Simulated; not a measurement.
# TeTm, PBE: a self-consistent calculation at fixed positions

Program: an electronic-structure code (development build), plane waves with its own PAW datasets. The cell matches entry 1540816 of the Crystallography Open Database, at 0.983 times its volume per atom.

## Input

Lengths are in Å, energies in eV and positions fractional. Keys for the starting density, mixing and convergence are left out.

```yaml
crystal:
  lattice:
    - [0.0, 3.159162, 3.159162]
    - [3.159162, 0.0, 3.159162]
    - [3.159162, 3.159162, 0.0]
  atoms:
    - { symbol: Te, position: [0.5, 0.5, 0.5] }
    - { symbol: Tm, position: [0.0, 0.0, 0.0] }
kpoints:
  mp_grid: { grid: [5, 5, 5], shift: [0.0, 0.0, 0.0] }
magnetization:
  spin_polarized: false
scf:
  occupations: { method: fermi_dirac }
  lower_state_search: "off"
hamiltonian:
  pseudopotentials: { kind: paw }
  xc: pbe
basis:
  ecutwfc: 420
```

## Result

- Free energy: -19894.5265 eV per cell, -9947.2633 eV per atom (its zero depends on the PAW datasets)
- Energy extrapolated to zero smearing: -19894.3411 eV per cell
- Valence electrons: 39
- k-points at the start of the run: 10
- Spin: not polarised

Electrons near each atom are the smooth valence density's integral over a sphere (radii in Å: Te 1.40, Tm 1.40). The spheres may overlap, only waves up to 11 Å⁻¹ are summed, and the values aren't ionic charges.

| Atom | Electrons |
|---|---|
| Te 1 | 14.34 |
| Tm 2 | 20.83 |

Long-wave Fourier components of the smooth valence density, as its integral over the cell times exp(-iG·r), in electrons:

| h k l | d, Å | Re | Im |
|---|---|---|---|
| 0 0 1 | 3.648 | 6.43 | 0.00 |
| 0 1 0 | 3.648 | 6.43 | 0.00 |
| 1 0 0 | 3.648 | 6.43 | 0.00 |
| 1 1 1 | 3.648 | 6.43 | 0.00 |
| 0 1 1 | 3.159 | 26.1 | 0.00 |
| 1 0 1 | 3.159 | 26.1 | 0.00 |
| 1 1 0 | 3.159 | 26.1 | 0.00 |
| 0 1 -1 | 2.234 | 19.8 | 0.00 |
| 1 0 -1 | 2.234 | 19.8 | 0.00 |
| 1 1 2 | 2.234 | 19.8 | 0.00 |
| 1 2 1 | 2.234 | 19.8 | 0.00 |
| 1 -1 0 | 2.234 | 19.8 | 0.00 |
| 2 1 1 | 2.234 | 19.8 | 0.00 |
| 0 1 2 | 1.905 | 5.65 | 0.00 |

This state isn't known to be the ground state.
